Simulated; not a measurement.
# K2AlF5, a composed functional: a self-consistent calculation at fixed positions

Program: an electronic-structure code (development build), plane waves with its own PAW datasets. The cell is strained, with displaced atoms. It was generated, and needn't be a real material.

## Input

Lengths are in Å, energies in eV and positions fractional. Keys for the starting density, mixing and convergence are left out.

```yaml
crystal:
  lattice:
    - [6.037843, -0.058902, 0.148139]
    - [-0.058902, 5.939994, 0.071492]
    - [0.091864, 0.044333, 3.756597]
  atoms:
    - { symbol: K, position: [0.014926, 0.511543, 0.471185] }
    - { symbol: K, position: [0.501811, 0.009421, 0.498119] }
    - { symbol: Al, position: [0.994745, 0.978355, 0.009793] }
    - { symbol: F, position: [0.996967, 0.994087, 0.507423] }
    - { symbol: F, position: [0.226059, 0.267833, 0.00068] }
    - { symbol: F, position: [0.778345, 0.252805, 0.054295] }
    - { symbol: F, position: [0.75636, 0.767892, 0.979698] }
    - { symbol: F, position: [0.194372, 0.765632, 0.017063] }
kpoints:
  mp_grid: { grid: [3, 3, 5], shift: [0.5, 0.0, 0.0] }
magnetization:
  spin_polarized: false
scf:
  occupations: { method: fermi_dirac }
  lower_state_search: "off"
hamiltonian:
  pseudopotentials: { kind: paw }
  xc: { exchange: b88, correlation: none }
basis:
  ecutwfc: 420
```

## Result

- Free energy: -7587.2798 eV per cell, -948.4100 eV per atom (its zero depends on the PAW datasets)
- Energy extrapolated to zero smearing: -7587.2798 eV per cell
- Valence electrons: 56
- k-points at the start of the run: 23
- Spin: not polarised

Electrons near each atom are the smooth valence density's integral over a sphere (radii in Å: K 1.40, Al 1.40, F 0.96). The spheres may overlap, only waves up to 11 Å⁻¹ are summed, and the values aren't ionic charges.

| Atom | Electrons |
|---|---|
| K 1 | 7.87 |
| K 2 | 7.81 |
| Al 3 | 3.29 |
| F 4 | 6.79 |
| F 5 | 6.67 |
| F 6 | 6.68 |
| F 7 | 6.71 |
| F 8 | 6.76 |

Long-wave Fourier components of the smooth valence density, as the integral over the cell of the density times exp(-iG·r), in electrons:

| h k l | d, Å | Re | Im |
|---|---|---|---|
| 1 0 0 | 6.032 | 13.1 | -0.03 |
| 0 1 0 | 5.938 | 8.72 | 0.43 |
| 1 -1 0 | 4.276 | -5.17 | -0.03 |
| 1 1 0 | 4.189 | -5.79 | 3.10 |
| 0 0 1 | 3.752 | 6.89 | -2.86 |
| 1 0 1 | 3.259 | -0.67 | -0.87 |
| 0 1 1 | 3.208 | -6.85 | 1.16 |
| 0 1 -1 | 3.137 | -2.84 | -1.18 |
| 1 0 -1 | 3.118 | -1.66 | 1.47 |
| 2 0 0 | 3.016 | -4.35 | -3.68 |
| 0 2 0 | 2.969 | -5.97 | 2.96 |
| 1 1 1 | 2.869 | 3.82 | -2.26 |
| 1 -1 1 | 2.845 | 5.20 | 4.56 |
| 1 -1 -1 | 2.796 | 5.03 | -3.60 |

This state isn't known to be the ground state.
